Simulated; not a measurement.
# Au2I6Cs2, a composed functional: a self-consistent calculation at fixed positions

Program: an electronic-structure code (development build), plane waves with its own PAW datasets. The cell is a known structure type with other elements put in, at an estimated volume, with no exact symmetry. It was generated, and needn't be a real material.

## Input

Lengths are in Å, energies in eV and positions fractional. Keys for the starting density, mixing and convergence are left out.

```yaml
crystal:
  lattice:
    - [-0.01401725, 8.08332025, -0.01014022]
    - [8.04871571, -0.01401725, 0.05469623]
    - [3.9774298, 4.04205126, -5.8677353]
  atoms:
    - { symbol: Au, position: [0.96865, 0.028484, 0.026096] }
    - { symbol: Au, position: [0.558588, 0.544078, 0.928236] }
    - { symbol: I, position: [0.223027, 0.220842, 0.011579] }
    - { symbol: I, position: [0.237637, 0.757986, 0.000663] }
    - { symbol: I, position: [0.738809, 0.754829, 0.081794] }
    - { symbol: I, position: [0.746697, 0.203175, 0.037681] }
    - { symbol: I, position: [0.715507, 0.703002, 0.574747] }
    - { symbol: I, position: [0.247498, 0.253852, 0.468666] }
    - { symbol: Cs, position: [0.755921, 0.204077, 0.531092] }
    - { symbol: Cs, position: [0.222214, 0.791433, 0.490323] }
kpoints:
  mp_grid: { grid: [3, 3, 3], shift: [0.5, 0.5, 0.5] }
magnetization:
  spin_polarized: false
scf:
  occupations: { method: fermi_dirac, width: 0.0132 }
  lower_state_search: "off"
hamiltonian:
  pseudopotentials: { kind: paw }
  xc: { exchange: b88, correlation: pbe }
basis:
  ecutwfc: 420
```

## Result

- Free energy: -82979.9877 eV per cell, -8297.9988 eV per atom (its zero depends on the PAW datasets)
- Energy extrapolated to zero smearing: -82979.9877 eV per cell
- Valence electrons: 158
- k-points at the start of the run: 14
- Spin: not polarised

Electrons near each atom are the smooth valence density's integral over a sphere (radii in Å: Au 1.40, I 1.40, Cs 1.40). The spheres may overlap, only waves up to 11 Å⁻¹ are summed, and the values aren't ionic charges.

| Atom | Electrons |
|---|---|
| Au 1 | 18.20 |
| Au 2 | 18.23 |
| I 3 | 15.19 |
| I 4 | 15.06 |
| I 5 | 15.14 |
| I 6 | 15.36 |
| I 7 | 15.71 |
| I 8 | 15.08 |
| Cs 9 | 6.69 |
| Cs 10 | 6.69 |

Long-wave Fourier components of the smooth valence density, as the integral over the cell of the density times exp(-iG·r), in electrons:

| h k l | d, Å | Re | Im |
|---|---|---|---|
| 0 1 0 | 6.688 | 7.69 | 1.90 |
| 1 0 1 | 6.673 | 2.10 | -2.42 |
| 1 0 0 | 6.657 | 1.58 | 9.24 |
| 0 1 1 | 6.604 | 3.15 | -10.5 |
| 0 0 1 | 5.890 | 47.0 | -2.60 |
| 1 -1 0 | 5.713 | 49.2 | 6.63 |
| 1 1 1 | 5.694 | 50.3 | 1.66 |
| 1 -1 1 | 4.124 | 13.4 | 10.2 |
| 1 1 0 | 4.110 | 11.7 | -14.4 |
| 1 -1 -1 | 4.078 | 7.33 | 4.99 |
| 1 1 2 | 4.077 | 19.6 | 5.48 |
| 2 0 1 | 4.042 | 12.8 | 4.02 |
| 0 2 1 | 4.024 | 13.3 | -5.37 |
| 0 1 -1 | 3.548 | 14.7 | 12.1 |

This state isn't known to be the ground state.
